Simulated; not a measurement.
# Hg2Si6, r2SCAN: a self-consistent calculation at fixed positions

Program: an electronic-structure code (development build), plane waves with its own PAW datasets. The cell is a known structure type with other elements put in, at an estimated volume. It was generated, and needn't be a real material.

## Input

Lengths are in Å, energies in eV and positions fractional. Keys for the starting density, mixing and convergence are left out.

```yaml
crystal:
  lattice:
    - [3.906222, 0.0, 0.0]
    - [1.953111, -10.011989, 0.0]
    - [0.0, 0.0, -3.787354]
  atoms:
    - { symbol: Hg, position: [0.4161, 0.1678, 0.75] }
    - { symbol: Hg, position: [0.5839, 0.8322, 0.25] }
    - { symbol: Si, position: [0.0375, 0.925, 0.75] }
    - { symbol: Si, position: [0.9625, 0.075, 0.25] }
    - { symbol: Si, position: [0.8044, 0.3912, 0.75] }
    - { symbol: Si, position: [0.1956, 0.6088, 0.25] }
    - { symbol: Si, position: [0.697, 0.606, 0.75] }
    - { symbol: Si, position: [0.303, 0.394, 0.25] }
kpoints:
  mp_grid: { grid: [5, 2, 5], shift: [0.5, 0.0, 0.5] }
magnetization:
  spin_polarized: false
scf:
  occupations: { method: fermi_dirac, width: 0.0164 }
  lower_state_search: "off"
hamiltonian:
  pseudopotentials: { kind: paw }
  xc: r2scan
basis:
  ecutwfc: 500
```

## Result

- Free energy: -31483.8706 eV per cell, -3935.4838 eV per atom (its zero depends on the PAW datasets)
- Energy extrapolated to zero smearing: -31483.8696 eV per cell
- Valence electrons: 64
- k-points at the start of the run: 18
- Spin: not polarised

Electrons near each atom are the smooth valence density's integral over a sphere (radii in Å: Hg 1.40, Si 1.40). The spheres may overlap, only waves up to 11 Å⁻¹ are summed, and the values aren't ionic charges.

| Atom | Electrons |
|---|---|
| Hg 1 | 18.65 |
| Hg 2 | 18.65 |
| Si 3 | 3.22 |
| Si 4 | 3.22 |
| Si 5 | 3.37 |
| Si 6 | 3.37 |
| Si 7 | 3.38 |
| Si 8 | 3.38 |

Long-wave Fourier components of the smooth valence density, as its integral over the cell times exp(-iG·r), in electrons:

| h k l | d, Å | Re | Im |
|---|---|---|---|
| 0 1 0 | 10.012 | 14.0 | 0.00 |
| 0 2 0 | 5.006 | -11.8 | 0.00 |
| 1 0 0 | 3.834 | -22.0 | 0.00 |
| 1 1 0 | 3.834 | -22.0 | 0.00 |
| 0 1 1 | 3.542 | 23.2 | 0.00 |
| 0 1 -1 | 3.542 | -23.2 | 0.00 |
| 1 2 0 | 3.371 | 2.39 | 0.00 |
| 1 -1 0 | 3.371 | 2.38 | 0.00 |
| 0 3 0 | 3.337 | -24.3 | 0.00 |
| 0 2 1 | 3.020 | 20.0 | 0.00 |
| 0 2 -1 | 3.020 | -20.0 | 0.00 |
| 1 3 0 | 2.796 | 21.2 | 0.00 |
| 1 -2 0 | 2.796 | 21.2 | 0.00 |
| 1 0 1 | 2.694 | 9.00 | 0.00 |

This state isn't known to be the ground state.
